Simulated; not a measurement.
# Hg4Re4Ag4S4, a composed functional: a self-consistent calculation at fixed positions

Program: an electronic-structure code (development build), plane waves with its own PAW datasets. The cell is a known structure type with other elements put in, at an estimated volume. It was generated, and needn't be a real material.

## Input

Lengths are in Å, energies in eV and positions fractional. Keys for the starting density, mixing and convergence are left out.

```yaml
crystal:
  lattice:
    - [8.98877477, 0.0, 0.0]
    - [0.0, 4.34252453, 0.0]
    - [0.0, 0.0, 8.7819435]
  atoms:
    - { symbol: Hg, position: [0.25, 0.5, 0.76843] }
    - { symbol: Hg, position: [0.75, 0.5, 0.23157] }
    - { symbol: Re, position: [0.25, 0.0, 0.984] }
    - { symbol: Re, position: [0.75, 0.0, 0.016] }
    - { symbol: Re, position: [0.25, 0.0, 0.4843] }
    - { symbol: Re, position: [0.75, 0.0, 0.5157] }
    - { symbol: Ag, position: [0.0768, 0.0, 0.2061] }
    - { symbol: Ag, position: [0.4232, 0.0, 0.2061] }
    - { symbol: Ag, position: [0.5768, 0.0, 0.7939] }
    - { symbol: Ag, position: [0.9232, 0.0, 0.7939] }
    - { symbol: S, position: [0.0058, 0.5, 0.7497] }
    - { symbol: S, position: [0.4942, 0.5, 0.7497] }
    - { symbol: S, position: [0.5058, 0.5, 0.2503] }
    - { symbol: S, position: [0.9942, 0.5, 0.2503] }
    - { symbol: Hg, position: [0.0, 0.5, 0.5] }
    - { symbol: Hg, position: [0.5, 0.5, 0.5] }
kpoints:
  mp_grid: { grid: [2, 4, 2], shift: [0.0, 0.0, 0.0] }
magnetization:
  spin_polarized: false
scf:
  occupations: { method: fermi_dirac }
  lower_state_search: "off"
hamiltonian:
  pseudopotentials: { kind: paw }
  xc: { exchange: { rpbe: 0.69, b88: 0.31 }, correlation: pbesol }
basis:
  ecutwfc: 420
```

## Result

- Free energy: -133067.9044 eV per cell, -8316.7440 eV per atom (its zero depends on the PAW datasets)
- Energy extrapolated to zero smearing: -133067.4312 eV per cell
- Valence electrons: 240
- k-points at the start of the run: 12
- Spin: not polarised

Electrons near each atom are the smooth valence density's integral over a sphere (radii in Å: Hg 1.40, Re 1.40, Ag 1.40, S 1.32). The spheres may overlap, only waves up to 11 Å⁻¹ are summed, and the values aren't ionic charges.

| Atom | Electrons |
|---|---|
| Hg 1 | 19.03 |
| Hg 2 | 19.03 |
| Re 3 | 13.35 |
| Re 4 | 13.35 |
| Re 5 | 13.16 |
| Re 6 | 13.16 |
| Ag 7 | 18.35 |
| Ag 8 | 18.35 |
| Ag 9 | 18.35 |
| Ag 10 | 18.35 |
| S 11 | 5.87 |
| S 12 | 5.87 |
| S 13 | 5.87 |
| S 14 | 5.87 |
| Hg 15 | 19.01 |
| Hg 16 | 19.01 |

Long-wave Fourier components of the smooth valence density, as its integral over the cell times exp(-iG·r), in electrons:

| h k l | d, Å | Re | Im |
|---|---|---|---|
| 0 0 1 | 8.782 | -13.6 | 0.00 |
| 1 0 1 | 6.282 | 5.29 | 0.00 |
| 1 0 -1 | 6.282 | -5.29 | 0.00 |
| 2 0 0 | 4.494 | 6.75 | 0.00 |
| 0 0 2 | 4.391 | -24.2 | 0.00 |
| 0 1 0 | 4.343 | 27.1 | 0.00 |
| 2 0 1 | 4.001 | -24.3 | 0.00 |
| 2 0 -1 | 4.001 | -24.3 | 0.00 |
| 1 0 2 | 3.945 | 0.67 | 0.00 |
| 1 0 -2 | 3.945 | -0.67 | 0.00 |
| 0 1 1 | 3.893 | 42.2 | 0.00 |
| 0 1 -1 | 3.893 | 42.2 | 0.00 |
| 1 1 1 | 3.572 | -53.6 | 0.00 |
| 1 1 -1 | 3.572 | 53.6 | 0.00 |

This state isn't known to be the ground state.
